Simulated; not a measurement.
# Bi2YIH4, PBE: a self-consistent calculation at fixed positions

Program: an electronic-structure code (development build), plane waves with its own PAW datasets. The cell is a known structure type with other elements put in, then strained and with its atoms displaced. It was generated, and needn't be a real material.

## Input

Lengths are in Å, energies in eV and positions fractional. Keys for the starting density, mixing and convergence are left out.

```yaml
crystal:
  lattice:
    - [3.842425, -0.030129, 0.029124]
    - [-0.030129, 3.82154, 0.000948]
    - [0.071374, 0.002324, 9.340397]
  atoms:
    - { symbol: Bi, position: [0.490367, 0.493362, 0.730228] }
    - { symbol: Bi, position: [0.541091, 0.481967, 0.251243] }
    - { symbol: "Y", position: [0.98755, 0.021376, 0.011291] }
    - { symbol: I, position: [0.974034, 0.981307, 0.503265] }
    - { symbol: H, position: [0.482832, 0.992508, 0.859993] }
    - { symbol: H, position: [0.0, 0.466395, 0.854995] }
    - { symbol: H, position: [0.452199, 0.994854, 0.144522] }
    - { symbol: H, position: [0.039648, 0.494345, 0.128963] }
kpoints:
  mp_grid: { grid: [5, 5, 2], shift: [0.0, 0.0, 0.5] }
magnetization:
  spin_polarized: false
scf:
  occupations: { method: fermi_dirac }
  lower_state_search: "off"
hamiltonian:
  pseudopotentials: { kind: paw }
  xc: pbe
basis:
  ecutwfc: 420
```

## Result

- Free energy: -36217.5293 eV per cell, -4527.1912 eV per atom (its zero depends on the PAW datasets)
- Energy extrapolated to zero smearing: -36217.4679 eV per cell
- Valence electrons: 62
- k-points at the start of the run: 25
- Spin: not polarised

Electrons near each atom are the smooth valence density's integral over a sphere (radii in Å: Bi 1.40, Y 1.40, I 1.40, H 0.66). The spheres may overlap, only waves up to 11 Å⁻¹ are summed, and the values aren't ionic charges.

| Atom | Electrons |
|---|---|
| Bi 1 | 12.71 |
| Bi 2 | 12.79 |
| Y 3 | 8.91 |
| I 4 | 15.09 |
| H 5 | 0.63 |
| H 6 | 0.63 |
| H 7 | 0.65 |
| H 8 | 0.66 |

Long-wave Fourier components of the smooth valence density, as its integral over the cell times exp(-iG·r), in electrons:

| h k l | d, Å | Re | Im |
|---|---|---|---|
| 0 0 1 | 9.340 | -5.38 | -0.47 |
| 0 0 2 | 4.670 | -1.40 | -4.23 |
| 1 0 0 | 3.842 | -0.68 | 3.86 |
| 0 1 0 | 3.821 | -0.93 | -1.16 |
| 1 0 1 | 3.572 | -1.31 | -2.03 |
| 0 1 1 | 3.538 | -4.82 | -2.44 |
| 0 1 -1 | 3.536 | -3.52 | -2.02 |
| 1 0 -1 | 3.534 | -6.62 | -1.30 |
| 0 0 3 | 3.113 | -4.34 | -0.08 |
| 1 0 2 | 2.989 | 30.0 | 1.15 |
| 0 1 2 | 2.958 | 30.0 | 2.37 |
| 0 1 -2 | 2.956 | 30.0 | 1.03 |
| 1 0 -2 | 2.945 | 30.1 | -0.02 |
| 1 -1 0 | 2.731 | 24.9 | -0.88 |

This state isn't known to be the ground state.
